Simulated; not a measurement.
# In5IrYb, PBE: a self-consistent calculation at fixed positions

Program: an electronic-structure code (development build), plane waves with its own PAW datasets. The cell is strained, with displaced atoms. It was generated, and needn't be a real material.

## Input

Lengths are in Å, energies in eV and positions fractional. Keys for the starting density, mixing and convergence are left out.

```yaml
crystal:
  lattice:
    - [4.562897, -0.001894, -0.022017]
    - [-0.001894, 4.577408, 0.01524]
    - [-0.035278, 0.02442, 7.316439]
  atoms:
    - { symbol: In, position: [0.514784, 0.510878, 0.019307] }
    - { symbol: Ir, position: [0.943595, 0.004501, 0.500655] }
    - { symbol: In, position: [0.423353, 0.974958, 0.30549] }
    - { symbol: In, position: [0.041903, 0.484567, 0.277848] }
    - { symbol: In, position: [0.515055, 0.984583, 0.688782] }
    - { symbol: In, position: [0.017377, 0.451428, 0.655955] }
    - { symbol: Yb, position: [0.964651, 0.949805, 0.001099] }
kpoints:
  mp_grid: { grid: [4, 4, 3], shift: [0.0, 0.5, 0.5] }
magnetization:
  spin_polarized: false
scf:
  occupations: { method: fermi_dirac }
  lower_state_search: "off"
hamiltonian:
  pseudopotentials: { kind: paw }
  xc: pbe
basis:
  ecutwfc: 420
```

## Result

- Free energy: -53719.5314 eV per cell, -7674.2188 eV per atom (its zero depends on the PAW datasets)
- Energy extrapolated to zero smearing: -53719.4659 eV per cell
- Valence electrons: 106
- k-points at the start of the run: 24
- Spin: not polarised

Electrons near each atom are the smooth valence density's integral over a sphere (radii in Å: In 1.40, Ir 1.40, Yb 1.40). The spheres may overlap, only waves up to 11 Å⁻¹ are summed, and the values aren't ionic charges.

| Atom | Electrons |
|---|---|
| In 1 | 11.57 |
| Ir 2 | 16.32 |
| In 3 | 11.69 |
| In 4 | 11.69 |
| In 5 | 11.71 |
| In 6 | 11.74 |
| Yb 7 | 22.14 |

Long-wave Fourier components of the smooth valence density, as the integral over the cell of the density times exp(-iG·r), in electrons:

| h k l | d, Å | Re | Im |
|---|---|---|---|
| 0 0 1 | 7.316 | 1.42 | -3.46 |
| 0 1 0 | 4.577 | 22.8 | 5.06 |
| 1 0 0 | 4.563 | 22.8 | 2.68 |
| 0 1 1 | 3.892 | -1.67 | 10.4 |
| 1 0 -1 | 3.888 | 3.33 | 3.69 |
| 0 1 -1 | 3.869 | -5.74 | 4.97 |
| 1 0 1 | 3.855 | -8.93 | 1.79 |
| 0 0 2 | 3.658 | 14.0 | -8.08 |
| 1 -1 0 | 3.233 | 4.55 | 7.24 |
| 1 1 0 | 3.230 | 2.42 | 5.84 |
| 1 -1 -1 | 2.970 | 28.2 | -7.39 |
| 1 1 -1 | 2.957 | 23.9 | 7.19 |
| 1 1 1 | 2.953 | 20.2 | 5.06 |
| 1 -1 1 | 2.944 | 21.0 | -7.13 |

This state isn't known to be the ground state.
